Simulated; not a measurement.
# Au5In6La6, a composed functional: a self-consistent calculation at fixed positions

Program: an electronic-structure code (development build), plane waves with its own PAW datasets. The cell is a crystal's, with a point defect. It was generated, and needn't be a real material.

## Input

Lengths are in Å, energies in eV and positions fractional. Keys for the starting density, mixing and convergence are left out.

```yaml
crystal:
  lattice:
    - [7.607915, 0.000154, 0.003556]
    - [-3.801838, 6.586411, 4.241617]
    - [0.003971, -0.00322, 8.491784]
  atoms:
    - { symbol: Au, position: [0.002209, 0.999005, 0.26381] }
    - { symbol: Au, position: [0.952079, 0.946377, 0.785593] }
    - { symbol: In, position: [0.244271, 0.989386, 0.983875] }
    - { symbol: In, position: [0.243921, 0.02391, 0.4714] }
    - { symbol: In, position: [0.760639, 0.803199, 0.086825] }
    - { symbol: In, position: [0.737891, 0.746128, 0.617069] }
    - { symbol: In, position: [0.946591, 0.207345, 0.387433] }
    - { symbol: In, position: [0.939836, 0.197153, 0.91191] }
    - { symbol: Au, position: [0.327713, 0.655413, 0.683885] }
    - { symbol: Au, position: [0.662632, 0.335753, 0.303163] }
    - { symbol: Au, position: [0.686899, 0.320401, 0.86849] }
    - { symbol: La, position: [0.537943, 0.966543, 0.266969] }
    - { symbol: La, position: [0.608866, 0.000835, 0.751096] }
    - { symbol: La, position: [0.394706, 0.372102, 0.077895] }
    - { symbol: La, position: [0.411117, 0.423115, 0.511658] }
    - { symbol: La, position: [0.956786, 0.566599, 0.499551] }
    - { symbol: La, position: [0.010363, 0.622298, 0.952811] }
kpoints:
  mp_grid: { grid: [3, 3, 3], shift: [0.0, 0.0, 0.5] }
magnetization:
  spin_polarized: false
scf:
  occupations: { method: fermi_dirac }
  lower_state_search: "off"
hamiltonian:
  pseudopotentials: { kind: paw }
  xc: { exchange: r2scan, correlation: pbe }
basis:
  ecutwfc: 500
```

## Result

- Free energy: -137069.2296 eV per cell, -8062.8959 eV per atom (its zero depends on the PAW datasets)
- Energy extrapolated to zero smearing: -137069.0766 eV per cell
- Valence electrons: 239
- k-points at the start of the run: 14
- Spin: not polarised

Electrons near each atom are the smooth valence density's integral over a sphere (radii in Å: Au 1.40, In 1.40, La 1.40). The spheres may overlap, only waves up to 11 Å⁻¹ are summed, and the values aren't ionic charges.

| Atom | Electrons |
|---|---|
| Au 1 | 18.14 |
| Au 2 | 18.28 |
| In 3 | 11.57 |
| In 4 | 11.69 |
| In 5 | 11.87 |
| In 6 | 11.64 |
| In 7 | 11.62 |
| In 8 | 11.74 |
| Au 9 | 17.94 |
| Au 10 | 18.04 |
| Au 11 | 18.08 |
| La 12 | 8.27 |
| La 13 | 8.31 |
| La 14 | 8.30 |
| La 15 | 8.16 |
| La 16 | 8.24 |
| La 17 | 8.30 |

Long-wave Fourier components of the smooth valence density, as its integral over the cell times exp(-iG·r), in electrons:

| h k l | d, Å | Re | Im |
|---|---|---|---|
| 0 0 1 | 7.140 | 1.65 | 10.4 |
| 0 1 1 | 7.135 | -15.8 | -16.9 |
| 1 0 0 | 6.589 | 19.7 | 27.4 |
| 1 -1 0 | 6.588 | 19.1 | -12.4 |
| 0 1 0 | 6.588 | 29.8 | -9.68 |
| 1 0 1 | 5.669 | 10.7 | 10.8 |
| 1 -1 -1 | 5.664 | 16.0 | 2.03 |
| 1 -1 1 | 4.298 | -16.0 | -16.9 |
| 1 1 1 | 4.296 | -8.06 | 13.8 |
| 1 0 -1 | 4.296 | 3.20 | 12.0 |
| 1 -2 -1 | 4.294 | -11.0 | -9.14 |
| 0 1 2 | 4.246 | 33.7 | 11.8 |
| 0 1 -1 | 3.902 | 31.4 | 1.83 |
| 0 2 1 | 3.900 | 9.09 | 8.27 |

This state isn't known to be the ground state.
